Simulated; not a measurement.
# Hg6Th2, PBE: a self-consistent calculation at fixed positions

Program: an electronic-structure code (development build), plane waves with its own PAW datasets. The cell is a known structure type with other elements put in, then strained and with its atoms displaced. It was generated, and needn't be a real material.

## Input

Lengths are in Å, energies in eV and positions fractional. Keys for the starting density, mixing and convergence are left out.

```yaml
crystal:
  lattice:
    - [6.544991, -0.004206, 0.00843]
    - [-3.276138, 5.642849, -0.011959]
    - [0.006303, -0.006685, 4.887134]
  atoms:
    - { symbol: Hg, position: [0.858703, 0.667017, 0.281833] }
    - { symbol: Hg, position: [0.133873, 0.799917, 0.723635] }
    - { symbol: Hg, position: [0.358257, 0.231539, 0.208632] }
    - { symbol: Hg, position: [0.194028, 0.372629, 0.732579] }
    - { symbol: Hg, position: [0.83408, 0.170728, 0.219468] }
    - { symbol: Hg, position: [0.681535, 0.811042, 0.742831] }
    - { symbol: Th, position: [0.326736, 0.648543, 0.230856] }
    - { symbol: Th, position: [0.707386, 0.394501, 0.723464] }
kpoints:
  mp_grid: { grid: [3, 3, 4], shift: [0.0, 0.5, 0.0] }
magnetization:
  spin_polarized: false
scf:
  occupations: { method: fermi_dirac }
  lower_state_search: "off"
hamiltonian:
  pseudopotentials: { kind: paw }
  xc: pbe
basis:
  ecutwfc: 420
```

## Result

- Free energy: -109346.3750 eV per cell, -13668.2969 eV per atom (its zero depends on the PAW datasets)
- Energy extrapolated to zero smearing: -109346.3251 eV per cell
- Valence electrons: 144
- k-points at the start of the run: 19
- Spin: not polarised

Electrons near each atom are the smooth valence density's integral over a sphere (radii in Å: Hg 1.40, Th 1.40). The spheres may overlap, only waves up to 11 Å⁻¹ are summed, and the values aren't ionic charges.

| Atom | Electrons |
|---|---|
| Hg 1 | 18.94 |
| Hg 2 | 18.87 |
| Hg 3 | 18.76 |
| Hg 4 | 18.84 |
| Hg 5 | 18.69 |
| Hg 6 | 18.79 |
| Th 7 | 8.67 |
| Th 8 | 8.77 |

Long-wave Fourier components of the smooth valence density, as the integral over the cell of the density times exp(-iG·r), in electrons:

| h k l | d, Å | Re | Im |
|---|---|---|---|
| 1 -1 0 | 5.664 | 13.1 | -0.69 |
| 1 0 0 | 5.658 | 12.9 | 2.17 |
| 0 1 0 | 5.641 | -10.3 | 4.27 |
| 0 0 1 | 4.887 | -1.51 | 0.79 |
| 1 -1 1 | 3.707 | -12.1 | 5.79 |
| 1 0 1 | 3.700 | 8.73 | 0.69 |
| 0 1 -1 | 3.699 | 26.9 | -6.68 |
| 1 0 -1 | 3.697 | -18.1 | -3.76 |
| 1 -1 -1 | 3.694 | 12.7 | 2.20 |
| 0 1 1 | 3.689 | -19.5 | -11.8 |
| 2 -1 0 | 3.272 | -17.6 | -6.05 |
| 1 -2 0 | 3.262 | -21.1 | 4.75 |
| 1 1 0 | 3.259 | -16.5 | 17.1 |
| 2 -2 0 | 2.832 | -32.8 | 0.88 |

This state isn't known to be the ground state.
